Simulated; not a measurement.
# Rh4Sm2, a composed functional: a self-consistent calculation at fixed positions

Program: an electronic-structure code (development build), plane waves with its own PAW datasets. The cell is a known structure type with other elements put in, at an estimated volume. It was generated, and needn't be a real material.

## Input

Lengths are in Å, energies in eV and positions fractional. Keys for the starting density, mixing and convergence are left out.

```yaml
crystal:
  lattice:
    - [0.0, 3.813721, 3.813721]
    - [3.813721, 0.0, 3.813721]
    - [3.813721, 3.813721, 0.0]
  atoms:
    - { symbol: Rh, position: [0.625, 0.625, 0.625] }
    - { symbol: Rh, position: [0.125, 0.625, 0.625] }
    - { symbol: Rh, position: [0.625, 0.625, 0.125] }
    - { symbol: Rh, position: [0.625, 0.125, 0.625] }
    - { symbol: Sm, position: [0.0, 0.0, 0.0] }
    - { symbol: Sm, position: [0.25, 0.25, 0.25] }
kpoints:
  mp_grid: { grid: [4, 4, 4], shift: [0.0, 0.0, 0.0] }
magnetization:
  spin_polarized: false
scf:
  occupations: { method: tetrahedron }
  lower_state_search: "off"
hamiltonian:
  pseudopotentials: { kind: paw }
  xc: { exchange: { rpbe: 0.68, b88: 0.32 }, correlation: pbesol }
basis:
  ecutwfc: 420
```

## Result

- Free energy: -42226.9797 eV per cell, -7037.8300 eV per atom (its zero depends on the PAW datasets)
- Valence electrons: 100
- k-points at the start of the run: 8
- Spin: not polarised

Electrons near each atom are the smooth valence density's integral over a sphere (radii in Å: Rh 1.40, Sm 1.40). The spheres may overlap, only waves up to 11 Å⁻¹ are summed, and the values aren't ionic charges.

| Atom | Electrons |
|---|---|
| Rh 1 | 16.31 |
| Rh 2 | 16.31 |
| Rh 3 | 16.31 |
| Rh 4 | 16.31 |
| Sm 5 | 13.79 |
| Sm 6 | 13.79 |

Long-wave Fourier components of the smooth valence density, as its integral over the cell times exp(-iG·r), in electrons:

| h k l | d, Å | Re | Im |
|---|---|---|---|
| 0 0 1 | 4.404 | -7.61 | 7.61 |
| 0 1 0 | 4.404 | -7.61 | 7.61 |
| 1 0 0 | 4.404 | -7.61 | 7.61 |
| 1 1 1 | 4.404 | -7.61 | -7.61 |
| 1 2 1 | 2.697 | 15.3 | 0.00 |
| 2 1 1 | 2.697 | 15.3 | 0.00 |
| 0 1 -1 | 2.697 | 15.3 | 0.00 |
| 1 0 -1 | 2.697 | 15.3 | 0.00 |
| 1 1 2 | 2.697 | 15.3 | 0.00 |
| 1 -1 0 | 2.697 | 15.3 | 0.00 |
| 0 1 2 | 2.300 | 17.8 | 17.8 |
| 0 2 1 | 2.300 | 17.8 | 17.8 |
| 1 0 2 | 2.300 | 17.8 | 17.8 |
| 1 1 -1 | 2.300 | 17.8 | -17.8 |

A later search on this cell and these settings reached a state 52 meV per atom lower, so the state above isn't the ground state.
